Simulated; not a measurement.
# MoH, r2SCAN with spin-orbit coupling: a self-consistent calculation at fixed positions

Program: an electronic-structure code (development build), plane waves with its own PAW datasets. The cell is a known structure type with other elements put in, at an estimated volume. It was generated, and needn't be a real material.

## Input

Lengths are in Å, energies in eV and positions fractional. Keys for the starting density, mixing and convergence are left out.

```yaml
crystal:
  lattice:
    - [0.0, 2.246362, 2.246362]
    - [2.246362, 0.0, 2.246362]
    - [2.246362, 2.246362, 0.0]
  atoms:
    - { symbol: Mo, position: [0.0, 0.0, 0.0], spin: 2, spin_axis: [0.70711, 0.70711, 0.0] }
    - { symbol: H, position: [0.5, 0.5, 0.5] }
kpoints:
  mp_grid: { grid: [7, 7, 7], shift: [0.0, 0.0, 0.0] }
magnetization:
  noncollinear: true
  spin_orbit: true
scf:
  occupations: { method: fermi_dirac }
hamiltonian:
  pseudopotentials: { kind: paw_fr }
  xc: r2scan
basis:
  ecutwfc: 500
```

## Result

- Free energy: -4976.8940 eV per cell, -2488.4470 eV per atom (its zero depends on the PAW datasets)
- Energy extrapolated to zero smearing: -4976.8739 eV per cell
- Valence electrons: 15
- k-points at the start of the run: 64
- Spin: spinor wavefunctions
- Total spin moment of the cell: about (0.2, 0.2, 0.0) μB

Electrons near each atom are the smooth valence density's integral over a sphere (radii in Å: Mo 1.40, H 0.66). The spheres may overlap, only waves up to 11 Å⁻¹ are summed, and the values aren't ionic charges. The spin moments are the program's own, under a smooth weight round each atom that overlaps its neighbours', so an atom can show some of a neighbour's spin and they needn't add up to the total.

| Atom | Electrons | Spin moment (x, y, z), μB |
|---|---|---|
| Mo 1 | 12.30 | 0.14, 0.14, 0.00 |
| H 2 | 0.61 | 0.05, 0.05, 0.00 |

Long-wave Fourier components of the smooth valence density, as the integral over the cell of the density times exp(-iG·r), in electrons:

| h k l | d, Å | Re | Im |
|---|---|---|---|
| 0 0 1 | 2.594 | 5.90 | 0.00 |
| 0 1 0 | 2.594 | 5.90 | 0.00 |
| 1 0 0 | 2.594 | 5.90 | 0.00 |
| 1 1 1 | 2.594 | 5.90 | 0.00 |
| 0 1 1 | 2.246 | 5.66 | 0.00 |
| 1 0 1 | 2.246 | 5.66 | 0.00 |
| 1 1 0 | 2.246 | 5.66 | 0.00 |
| 0 1 -1 | 1.588 | 2.91 | 0.00 |
| 1 0 -1 | 1.588 | 2.91 | 0.00 |
| 1 1 2 | 1.588 | 2.91 | 0.00 |
| 1 2 1 | 1.588 | 2.91 | 0.00 |
| 1 -1 0 | 1.588 | 2.91 | 0.00 |
| 2 1 1 | 1.588 | 2.91 | 0.00 |
| 0 1 2 | 1.355 | 1.38 | 0.00 |

This state isn't known to be the ground state.
